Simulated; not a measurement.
# PLaO4Bi2, r2SCAN with spin-orbit coupling: a self-consistent calculation at fixed positions

Program: an electronic-structure code (development build), plane waves with its own PAW datasets. The cell is a known structure type with other elements put in, at an estimated volume. It was generated, and needn't be a real material.

## Input

Lengths are in Å, energies in eV and positions fractional. Keys for the starting density, mixing and convergence are left out.

```yaml
crystal:
  lattice:
    - [3.812081, 0.0, 0.0]
    - [0.0, 3.812081, 0.0]
    - [0.0, 0.0, 9.011806]
  atoms:
    - { symbol: P, position: [0.0, 0.0, 0.5] }
    - { symbol: La, position: [0.0, 0.0, 0.0] }
    - { symbol: O, position: [0.5, 0.0, 0.85] }
    - { symbol: O, position: [0.0, 0.5, 0.85] }
    - { symbol: O, position: [0.5, 0.0, 0.15] }
    - { symbol: O, position: [0.0, 0.5, 0.15] }
    - { symbol: Bi, position: [0.5, 0.5, 0.728] }
    - { symbol: Bi, position: [0.5, 0.5, 0.272] }
kpoints:
  mp_grid: { grid: [5, 5, 2], shift: [0.0, 0.0, 0.0] }
magnetization:
  noncollinear: true
  spin_orbit: true
scf:
  occupations: { method: fermi_dirac }
hamiltonian:
  pseudopotentials: { kind: paw_fr }
  xc: r2scan
total_charge: 1
basis:
  ecutwfc: 500
```

## Result

- Free energy: -34048.8778 eV per cell, -4256.1097 eV per atom (its zero depends on the PAW datasets)
- Energy extrapolated to zero smearing: -34048.8102 eV per cell
- Valence electrons: 69
- k-points at the start of the run: 12
- Spin: spinor wavefunctions, with every site's spin moment under 0.01 μB

Electrons near each atom are the smooth valence density's integral over a sphere (radii in Å: P 1.39, La 1.40, O 0.95, Bi 1.40). The spheres may overlap, only waves up to 11 Å⁻¹ are summed, and the values aren't ionic charges.

| Atom | Electrons |
|---|---|
| P 1 | 3.78 |
| La 2 | 8.50 |
| O 3 | 5.75 |
| O 4 | 5.75 |
| O 5 | 5.75 |
| O 6 | 5.75 |
| Bi 7 | 12.72 |
| Bi 8 | 12.72 |

Long-wave Fourier components of the smooth valence density, as its integral over the cell times exp(-iG·r), in electrons:

| h k l | d, Å | Re | Im |
|---|---|---|---|
| 0 0 1 | 9.012 | 15.2 | 0.00 |
| 0 0 2 | 4.506 | -17.5 | 0.00 |
| 0 1 0 | 3.812 | -10.9 | 0.00 |
| 1 0 0 | 3.812 | -10.9 | 0.00 |
| 0 1 1 | 3.511 | 5.66 | 0.00 |
| 0 1 -1 | 3.511 | 5.66 | 0.00 |
| 1 0 1 | 3.511 | 5.66 | 0.00 |
| 1 0 -1 | 3.511 | 5.66 | 0.00 |
| 0 0 3 | 3.004 | -8.29 | 0.00 |
| 0 1 2 | 2.910 | 20.0 | 0.00 |
| 0 1 -2 | 2.910 | 20.0 | 0.00 |
| 1 0 2 | 2.910 | 20.0 | 0.00 |
| 1 0 -2 | 2.910 | 20.0 | 0.00 |
| 1 1 0 | 2.696 | 1.68 | 0.00 |

A later search on this cell and these settings reached a lower state, so the state above isn't the ground state.
